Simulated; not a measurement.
# Br2O8K2, a composed functional: a self-consistent calculation at fixed positions

Program: an electronic-structure code (development build), plane waves with its own PAW datasets. The cell is a known structure type with other elements put in, at an estimated volume. It was generated, and needn't be a real material.

## Input

Lengths are in Å, energies in eV and positions fractional. Keys for the starting density, mixing and convergence are left out.

```yaml
crystal:
  lattice:
    - [0.0, 5.476985, 0.0]
    - [5.476985, 0.0, 0.0]
    - [2.738492, 2.738492, -6.014224]
  atoms:
    - { symbol: Br, position: [0.5, 0.5, 0.0] }
    - { symbol: Br, position: [0.25, 0.75, 0.5] }
    - { symbol: O, position: [0.25, 0.36, 0.64] }
    - { symbol: O, position: [0.11, 0.36, 0.14] }
    - { symbol: O, position: [0.11, 0.0, 0.64] }
    - { symbol: O, position: [0.75, 0.5, 0.14] }
    - { symbol: O, position: [0.5, 0.89, 0.86] }
    - { symbol: O, position: [0.64, 0.89, 0.36] }
    - { symbol: O, position: [0.64, 0.25, 0.86] }
    - { symbol: O, position: [0.0, 0.75, 0.36] }
    - { symbol: K, position: [0.0, 0.0, 0.0] }
    - { symbol: K, position: [0.75, 0.25, 0.5] }
kpoints:
  mp_grid: { grid: [4, 4, 3], shift: [0.5, 0.5, 0.5] }
magnetization:
  spin_polarized: false
scf:
  occupations: { method: fermi_dirac }
  lower_state_search: "off"
hamiltonian:
  pseudopotentials: { kind: paw }
  xc:
    exchange: { pbe: { weight: 1.0, kappa: 0.847, mu: 0.2052 } }
    correlation: pbesol
basis:
  ecutwfc: 420
```

## Result

- Free energy: -13159.4067 eV per cell, -1096.6172 eV per atom (its zero depends on the PAW datasets)
- Energy extrapolated to zero smearing: -13159.3245 eV per cell
- Valence electrons: 80
- k-points at the start of the run: 24
- Spin: not polarised

Electrons near each atom are the smooth valence density's integral over a sphere (radii in Å: Br 1.40, O 0.95, K 1.40). The spheres may overlap, only waves up to 11 Å⁻¹ are summed, and the values aren't ionic charges.

| Atom | Electrons |
|---|---|
| Br 1 | 6.26 |
| Br 2 | 6.26 |
| O 3 | 5.38 |
| O 4 | 5.38 |
| O 5 | 5.38 |
| O 6 | 5.38 |
| O 7 | 5.38 |
| O 8 | 5.38 |
| O 9 | 5.38 |
| O 10 | 5.38 |
| K 11 | 8.02 |
| K 12 | 8.02 |

Long-wave Fourier components of the smooth valence density, as the integral over the cell of the density times exp(-iG·r), in electrons:

| h k l | d, Å | Re | Im |
|---|---|---|---|
| 0 1 0 | 4.985 | 3.87 | -3.87 |
| 0 1 1 | 4.985 | 3.87 | 3.87 |
| 1 0 0 | 4.985 | 3.87 | 3.87 |
| 1 0 1 | 4.985 | 3.87 | -3.87 |
| 1 1 2 | 3.256 | 7.70 | 0.00 |
| 1 1 0 | 3.256 | 7.70 | 0.00 |
| 1 -1 -1 | 3.256 | 7.70 | 0.00 |
| 1 -1 1 | 3.256 | 7.70 | 0.00 |
| 1 0 -1 | 3.235 | -10.2 | 10.2 |
| 0 1 2 | 3.235 | -10.2 | 10.2 |
| 0 1 -1 | 3.235 | -10.2 | -10.2 |
| 1 0 2 | 3.235 | -10.2 | -10.2 |
| 0 0 2 | 3.007 | 8.79 | 0.00 |
| 0 2 1 | 2.739 | 13.1 | 0.00 |

This state isn't known to be the ground state.
